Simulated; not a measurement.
# SrScTe2, a composed functional: a self-consistent calculation at fixed positions

Program: an electronic-structure code (development build), plane waves with its own PAW datasets. The cell is a known structure type with other elements put in, at an estimated volume, with no exact symmetry. It was generated, and needn't be a real material.

## Input

Lengths are in Å, energies in eV and positions fractional. Keys for the starting density, mixing and convergence are left out.

```yaml
crystal:
  lattice:
    - [4.34991853, 0.04659873, -0.06683404]
    - [-2.13460409, 3.72000873, 0.03404695]
    - [-2.2804219, 1.22576469, 7.72263906]
  atoms:
    - { symbol: Sr, position: [0.97585, 0.00394, 0.998395] }
    - { symbol: Sc, position: [0.481545, 0.513196, 0.516941] }
    - { symbol: Te, position: [0.225432, 0.676174, 0.705561] }
    - { symbol: Te, position: [0.704681, 0.187272, 0.286366] }
kpoints:
  mp_grid: { grid: [5, 5, 3], shift: [0.0, 0.0, 0.0] }
magnetization:
  spin_polarized: false
scf:
  occupations: { method: cold, width: 0.0287 }
  lower_state_search: "off"
hamiltonian:
  pseudopotentials: { kind: paw }
  xc: { exchange: r2scan, correlation: pbe }
basis:
  ecutwfc: 500
```

## Result

- Free energy: -19689.8501 eV per cell, -4922.4625 eV per atom (its zero depends on the PAW datasets)
- Energy extrapolated to zero smearing: -19689.8499 eV per cell
- Valence electrons: 53
- k-points at the start of the run: 38
- Spin: not polarised

Electrons near each atom are the smooth valence density's integral over a sphere (radii in Å: Sr 1.40, Sc 1.40, Te 1.40). The spheres may overlap, only waves up to 11 Å⁻¹ are summed, and the values aren't ionic charges.

| Atom | Electrons |
|---|---|
| Sr 1 | 8.02 |
| Sc 2 | 9.49 |
| Te 3 | 14.34 |
| Te 4 | 14.24 |

Long-wave Fourier components of the smooth valence density, as its integral over the cell times exp(-iG·r), in electrons:

| h k l | d, Å | Re | Im |
|---|---|---|---|
| 0 0 1 | 7.686 | -8.61 | 0.92 |
| 0 0 2 | 3.843 | -6.79 | -2.48 |
| 1 0 0 | 3.729 | -3.09 | -0.30 |
| 0 1 0 | 3.694 | -2.31 | 0.15 |
| 1 -1 -1 | 3.693 | 6.14 | -3.08 |
| 1 0 -1 | 3.634 | -7.88 | -1.63 |
| 0 1 1 | 3.561 | -6.10 | -10.6 |
| 1 -1 0 | 3.517 | -8.56 | 6.85 |
| 1 -1 -2 | 3.168 | 26.5 | -0.74 |
| 0 1 -1 | 3.138 | 28.9 | 7.45 |
| 1 0 1 | 3.132 | 29.9 | 5.49 |
| 1 0 -2 | 2.969 | 8.58 | 0.29 |
| 0 1 2 | 2.907 | 6.97 | 6.16 |
| 1 -1 1 | 2.861 | 0.93 | -0.30 |

This state isn't known to be the ground state.
